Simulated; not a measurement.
# CsF, a composed functional: a self-consistent calculation at fixed positions

Program: an electronic-structure code (development build), plane waves with its own PAW datasets. The cell is a known structure type with other elements put in, at an estimated volume. It was generated, and needn't be a real material.

## Input

Lengths are in Å, energies in eV and positions fractional. Keys for the starting density, mixing and convergence are left out.

```yaml
crystal:
  lattice:
    - [0.0, 2.843341, 2.843341]
    - [2.843341, 0.0, 2.843341]
    - [2.843341, 2.843341, 0.0]
  atoms:
    - { symbol: Cs, position: [0.0, 0.0, 0.0] }
    - { symbol: F, position: [0.5, 0.5, 0.5] }
kpoints:
  mp_grid: { grid: [6, 6, 6], shift: [0.0, 0.0, 0.0] }
magnetization:
  spin_polarized: false
scf:
  occupations: { method: fermi_dirac }
  lower_state_search: "off"
hamiltonian:
  pseudopotentials: { kind: paw }
  xc:
    exchange: { pbe: { weight: 1.0, kappa: 1.222, mu: 0.1485 } }
    correlation: pbesol
basis:
  ecutwfc: 420
```

## Result

- Free energy: -6420.6403 eV per cell, -3210.3202 eV per atom (its zero depends on the PAW datasets)
- Energy extrapolated to zero smearing: -6420.6403 eV per cell
- Valence electrons: 16
- k-points at the start of the run: 16
- Spin: not polarised

Electrons near each atom are the smooth valence density's integral over a sphere (radii in Å: Cs 1.40, F 0.96). The spheres may overlap, only waves up to 11 Å⁻¹ are summed, and the values aren't ionic charges.

| Atom | Electrons |
|---|---|
| Cs 1 | 6.74 |
| F 2 | 6.69 |

Long-wave Fourier components of the smooth valence density, as its integral over the cell times exp(-iG·r), in electrons:

| h k l | d, Å | Re | Im |
|---|---|---|---|
| 0 0 1 | 3.283 | -2.27 | 0.00 |
| 0 1 0 | 3.283 | -2.27 | 0.00 |
| 1 0 0 | 3.283 | -2.27 | 0.00 |
| 1 1 1 | 3.283 | -2.27 | 0.00 |
| 0 1 1 | 2.843 | 8.12 | 0.00 |
| 1 0 1 | 2.843 | 8.12 | 0.00 |
| 1 1 0 | 2.843 | 8.12 | 0.00 |
| 0 1 -1 | 2.010 | 4.62 | 0.00 |
| 1 0 -1 | 2.010 | 4.62 | 0.00 |
| 1 1 2 | 2.010 | 4.62 | 0.00 |
| 1 2 1 | 2.010 | 4.62 | 0.00 |
| 1 -1 0 | 2.010 | 4.62 | 0.00 |
| 2 1 1 | 2.010 | 4.62 | 0.00 |
| 1 1 -1 | 1.715 | -3.26 | 0.00 |

This state isn't known to be the ground state.
